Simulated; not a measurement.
# BaEr2NiGe5, PBE: a self-consistent calculation at fixed positions

Program: an electronic-structure code (development build), plane waves with its own PAW datasets. The cell is a known structure type with other elements put in, then strained and with its atoms displaced. It was generated, and needn't be a real material.

## Input

Lengths are in Å, energies in eV and positions fractional. Keys for the starting density, mixing and convergence are left out.

```yaml
crystal:
  lattice:
    - [0.105497, 6.352181, 0.083386]
    - [4.188412, 0.068947, 0.000367]
    - [2.146402, 3.128532, -6.317103]
  atoms:
    - { symbol: Ba, position: [0.498928, 0.012106, 0.008445] }
    - { symbol: Er, position: [0.217648, 0.194794, 0.590592] }
    - { symbol: Er, position: [0.795764, 0.794563, 0.409415] }
    - { symbol: Ni, position: [0.003339, 0.514208, 0.998605] }
    - { symbol: Ge, position: [0.412385, 0.655471, 0.693779] }
    - { symbol: Ge, position: [0.905361, 0.637517, 0.714985] }
    - { symbol: Ge, position: [0.607176, 0.338553, 0.294065] }
    - { symbol: Ge, position: [0.091129, 0.358241, 0.310322] }
    - { symbol: Ge, position: [0.013135, 0.989275, 0.991386] }
kpoints:
  mp_grid: { grid: [3, 5, 3], shift: [0.5, 0.0, 0.5] }
magnetization:
  spin_polarized: false
scf:
  occupations: { method: fermi_dirac }
  lower_state_search: "off"
hamiltonian:
  pseudopotentials: { kind: paw }
  xc: pbe
basis:
  ecutwfc: 420
```

## Result

- Free energy: -57436.0157 eV per cell, -6381.7795 eV per atom (its zero depends on the PAW datasets)
- Energy extrapolated to zero smearing: -57435.6109 eV per cell
- Valence electrons: 142
- k-points at the start of the run: 23
- Spin: not polarised

Electrons near each atom are the smooth valence density's integral over a sphere (radii in Å: Ba 1.40, Er 1.40, Ni 1.38, Ge 1.40). The spheres may overlap, only waves up to 11 Å⁻¹ are summed, and the values aren't ionic charges.

| Atom | Electrons |
|---|---|
| Ba 1 | 7.55 |
| Er 2 | 20.64 |
| Er 3 | 20.60 |
| Ni 4 | 18.46 |
| Ge 5 | 13.19 |
| Ge 6 | 13.15 |
| Ge 7 | 13.18 |
| Ge 8 | 13.17 |
| Ge 9 | 13.74 |

Long-wave Fourier components of the smooth valence density, as its integral over the cell times exp(-iG·r), in electrons:

| h k l | d, Å | Re | Im |
|---|---|---|---|
| 0 0 1 | 6.357 | -11.6 | 0.72 |
| 1 0 0 | 5.739 | 31.5 | -0.34 |
| 1 0 1 | 5.621 | 34.6 | 0.11 |
| 0 1 1 | 3.977 | -16.4 | 2.21 |
| 0 1 0 | 3.976 | -14.6 | 1.64 |
| 1 0 -1 | 3.568 | -2.99 | -0.01 |
| 1 1 1 | 3.549 | 25.3 | 2.17 |
| 1 0 2 | 3.483 | -5.11 | 2.98 |
| 1 -1 0 | 3.443 | 20.0 | -5.25 |
| 0 0 2 | 3.179 | 7.94 | 2.32 |
| 2 0 1 | 3.174 | 17.9 | -1.41 |
| 1 1 0 | 3.118 | -33.5 | 0.62 |
| 1 1 2 | 3.081 | -32.8 | -0.12 |
| 1 -1 -1 | 3.046 | -32.6 | -4.95 |

This state isn't known to be the ground state.
